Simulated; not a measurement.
# Y2Ge2Ti2B, a composed functional: a self-consistent calculation at fixed positions

Program: an electronic-structure code (development build), plane waves with its own PAW datasets. The cell is a crystal's, with a point defect. It was generated, and needn't be a real material.

## Input

Lengths are in Å, energies in eV and positions fractional. Keys for the starting density, mixing and convergence are left out.

```yaml
crystal:
  lattice:
    - [4.149427, -0.003097, -0.057413]
    - [-0.003097, 4.208101, 0.036304]
    - [-0.108189, 0.068412, 8.075841]
  atoms:
    - { symbol: "Y", position: [0.23658, 0.26343, 0.669267] }
    - { symbol: "Y", position: [0.757359, 0.738613, 0.337053] }
    - { symbol: Ge, position: [0.220207, 0.239091, 0.253965] }
    - { symbol: Ge, position: [0.763446, 0.763449, 0.750855] }
    - { symbol: Ti, position: [0.731385, 0.248022, 0.992317] }
    - { symbol: Ti, position: [0.244474, 0.748832, 0.002711] }
    - { symbol: B, position: [0.259245, 0.201366, 0.014987] }
kpoints:
  mp_grid: { grid: [4, 4, 3], shift: [0.5, 0.0, 0.5] }
magnetization:
  spin_polarized: false
scf:
  occupations: { method: fermi_dirac, width: 0.0895 }
  lower_state_search: "off"
hamiltonian:
  pseudopotentials: { kind: paw }
  xc: { exchange: r2scan, correlation: pbe }
basis:
  ecutwfc: 500
```

## Result

- Free energy: -21492.0756 eV per cell, -3070.2965 eV per atom (its zero depends on the PAW datasets)
- Energy extrapolated to zero smearing: -21492.0094 eV per cell
- Valence electrons: 77
- k-points at the start of the run: 24
- Spin: not polarised

Electrons near each atom are the smooth valence density's integral over a sphere (radii in Å: Y 1.40, Ge 1.40, Ti 1.40, B 1.15). The spheres may overlap, only waves up to 11 Å⁻¹ are summed, and the values aren't ionic charges.

| Atom | Electrons |
|---|---|
| Y 1 | 8.78 |
| Y 2 | 8.78 |
| Ge 3 | 13.31 |
| Ge 4 | 13.07 |
| Ti 5 | 11.07 |
| Ti 6 | 11.10 |
| B 7 | 3.48 |

Long-wave Fourier components of the smooth valence density, as its integral over the cell times exp(-iG·r), in electrons:

| h k l | d, Å | Re | Im |
|---|---|---|---|
| 0 0 1 | 8.073 | 14.9 | 0.33 |
| 0 1 0 | 4.208 | 1.35 | -1.98 |
| 1 0 0 | 4.148 | 3.13 | -1.95 |
| 0 0 2 | 4.036 | -9.67 | 1.17 |
| 0 1 1 | 3.758 | -8.96 | -1.70 |
| 1 0 -1 | 3.731 | 9.75 | -0.99 |
| 0 1 -1 | 3.705 | 11.2 | -1.79 |
| 1 0 1 | 3.650 | -12.3 | -2.82 |
| 1 -1 0 | 2.956 | 16.4 | -0.13 |
| 1 1 0 | 2.952 | -16.2 | -0.09 |
| 0 1 2 | 2.938 | -8.06 | -0.95 |
| 1 0 -2 | 2.933 | 5.75 | -1.19 |
| 0 1 -2 | 2.888 | 6.86 | -0.99 |
| 1 0 2 | 2.854 | -12.7 | -1.40 |

This state isn't known to be the ground state.
